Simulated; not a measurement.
# Ba2S6Ta2, PBEsol: a self-consistent calculation at fixed positions

Program: an electronic-structure code (development build), plane waves with its own PAW datasets. The cell matches entry 4343774 of the Crystallography Open Database, at 0.997 times its volume per atom.

## Input

Lengths are in Å, energies in eV and positions fractional. Keys for the starting density, mixing and convergence are left out.

```yaml
crystal:
  lattice:
    - [6.839349, 0.0, 0.0]
    - [-3.419674, 5.92305, 0.0]
    - [0.0, 0.0, 5.738419]
  atoms:
    - { symbol: Ba, position: [0.3333, 0.6667, 0.75] }
    - { symbol: Ba, position: [0.6666, 0.3333, 0.25] }
    - { symbol: S, position: [0.1686, 0.3372, 0.25] }
    - { symbol: S, position: [0.8314, 0.1686, 0.75] }
    - { symbol: S, position: [0.6628, 0.8314, 0.25] }
    - { symbol: S, position: [0.8314, 0.6628, 0.75] }
    - { symbol: S, position: [0.1686, 0.8314, 0.25] }
    - { symbol: S, position: [0.3372, 0.1686, 0.75] }
    - { symbol: Ta, position: [0.0, 0.0, 0.0] }
    - { symbol: Ta, position: [0.0, 0.0, 0.5] }
kpoints:
  mp_grid: { grid: [3, 3, 3], shift: [0.0, 0.0, 0.5] }
magnetization:
  spin_polarized: false
scf:
  occupations: { method: fermi_dirac }
  lower_state_search: "off"
hamiltonian:
  pseudopotentials: { kind: paw }
  xc: pbesol
basis:
  ecutwfc: 420
```

## Result

- Free energy: -36663.2003 eV per cell, -3666.3200 eV per atom (its zero depends on the PAW datasets)
- Energy extrapolated to zero smearing: -36663.1374 eV per cell
- Valence electrons: 82
- k-points at the start of the run: 8
- Spin: not polarised

Electrons near each atom are the smooth valence density's integral over a sphere (radii in Å: Ba 1.40, S 1.32, Ta 1.40). The spheres may overlap, only waves up to 11 Å⁻¹ are summed, and the values aren't ionic charges.

| Atom | Electrons |
|---|---|
| Ba 1 | 7.30 |
| Ba 2 | 7.30 |
| S 3 | 5.44 |
| S 4 | 5.44 |
| S 5 | 5.44 |
| S 6 | 5.44 |
| S 7 | 5.44 |
| S 8 | 5.44 |
| Ta 9 | 11.41 |
| Ta 10 | 11.41 |

Long-wave Fourier components of the smooth valence density, as its integral over the cell times exp(-iG·r), in electrons:

| h k l | d, Å | Re | Im |
|---|---|---|---|
| 0 1 0 | 5.923 | 18.5 | 0.00 |
| 1 0 0 | 5.923 | 18.5 | 0.00 |
| 1 -1 0 | 5.923 | 18.5 | 0.00 |
| 0 1 1 | 4.121 | -2.19 | 0.00 |
| 0 1 -1 | 4.121 | 2.19 | 0.00 |
| 1 0 1 | 4.121 | 2.19 | 0.00 |
| 1 0 -1 | 4.121 | -2.19 | 0.00 |
| 1 -1 1 | 4.121 | -2.19 | 0.00 |
| 1 -1 -1 | 4.121 | 2.19 | 0.00 |
| 1 1 0 | 3.420 | 16.9 | 0.00 |
| 1 -2 0 | 3.420 | 16.9 | 0.00 |
| 2 -1 0 | 3.420 | 16.9 | 0.01 |
| 0 2 0 | 2.962 | 1.82 | 0.00 |
| 2 0 0 | 2.962 | 1.83 | 0.00 |

This state isn't known to be the ground state.
